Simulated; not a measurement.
# Ag6Te4Rb2, PBEsol with spin-orbit coupling: a self-consistent calculation at fixed positions

Program: an electronic-structure code (development build), plane waves with its own PAW datasets. The cell matches entry 1510038 of the Crystallography Open Database, at 1.031 times its volume per atom.

## Input

Lengths are in Å, energies in eV and positions fractional. Keys for the starting density, mixing and convergence are left out.

```yaml
crystal:
  lattice:
    - [0.0, 4.664305, 0.0]
    - [8.862887, -2.332152, 0.0]
    - [3.623691, 0.0, -8.520333]
  atoms:
    - { symbol: Ag, position: [0.6925, 0.385, 0.542] }
    - { symbol: Ag, position: [0.3075, 0.615, 0.458] }
    - { symbol: Te, position: [0.5204, 0.0408, 0.7735] }
    - { symbol: Te, position: [0.4796, 0.9592, 0.2265] }
    - { symbol: Te, position: [0.2018, 0.4036, 0.2991] }
    - { symbol: Te, position: [0.7982, 0.5964, 0.7009] }
    - { symbol: Ag, position: [0.0622, 0.1244, 0.5922] }
    - { symbol: Ag, position: [0.9378, 0.8756, 0.4078] }
    - { symbol: Rb, position: [0.1347, 0.2694, 0.9535] }
    - { symbol: Rb, position: [0.8653, 0.7306, 0.0465] }
    - { symbol: Ag, position: [0.5878, 0.1756, 0.3745] }
    - { symbol: Ag, position: [0.4122, 0.8244, 0.6255] }
kpoints:
  mp_grid: { grid: [4, 3, 2], shift: [0.0, 0.5, 0.5] }
magnetization:
  noncollinear: true
  spin_orbit: true
scf:
  occupations: { method: gaussian, width: 0.1059 }
hamiltonian:
  pseudopotentials: { kind: paw_fr }
  xc: pbesol
basis:
  ecutwfc: 420
```

## Result

- Free energy: -79203.0330 eV per cell, -6600.2528 eV per atom (its zero depends on the PAW datasets)
- Energy extrapolated to zero smearing: -79203.0330 eV per cell
- Valence electrons: 196
- k-points at the start of the run: 12
- Spin: spinor wavefunctions, with every site's spin moment under 0.01 μB

Electrons near each atom are the smooth valence density's integral over a sphere (radii in Å: Ag 1.40, Te 1.40, Rb 1.40). The spheres may overlap, only waves up to 11 Å⁻¹ are summed, and the values aren't ionic charges.

| Atom | Electrons |
|---|---|
| Ag 1 | 17.98 |
| Ag 2 | 17.98 |
| Te 3 | 14.14 |
| Te 4 | 14.14 |
| Te 5 | 14.10 |
| Te 6 | 14.10 |
| Ag 7 | 18.02 |
| Ag 8 | 18.02 |
| Rb 9 | 7.45 |
| Rb 10 | 7.45 |
| Ag 11 | 18.00 |
| Ag 12 | 18.00 |

Long-wave Fourier components of the smooth valence density, as its integral over the cell times exp(-iG·r), in electrons:

| h k l | d, Å | Re | Im |
|---|---|---|---|
| 0 0 1 | 8.520 | -79.5 | 0.00 |
| 0 1 0 | 8.156 | 17.1 | 0.00 |
| 0 1 1 | 7.550 | -3.74 | 0.00 |
| 0 1 -1 | 4.995 | 8.90 | 0.00 |
| 0 1 2 | 4.583 | -5.07 | 0.00 |
| 1 0 0 | 4.485 | -17.9 | 0.00 |
| 1 -1 0 | 4.485 | -17.9 | 0.00 |
| 0 2 1 | 4.412 | 22.5 | 0.00 |
| 0 0 2 | 4.260 | 5.47 | 0.00 |
| 1 0 1 | 4.157 | -5.14 | 0.00 |
| 1 -1 -1 | 4.157 | -5.14 | 0.00 |
| 0 2 0 | 4.078 | 3.92 | 0.00 |
| 1 0 -1 | 3.803 | 17.5 | 0.00 |
| 1 -1 1 | 3.803 | 17.5 | 0.00 |

This state isn't known to be the ground state.
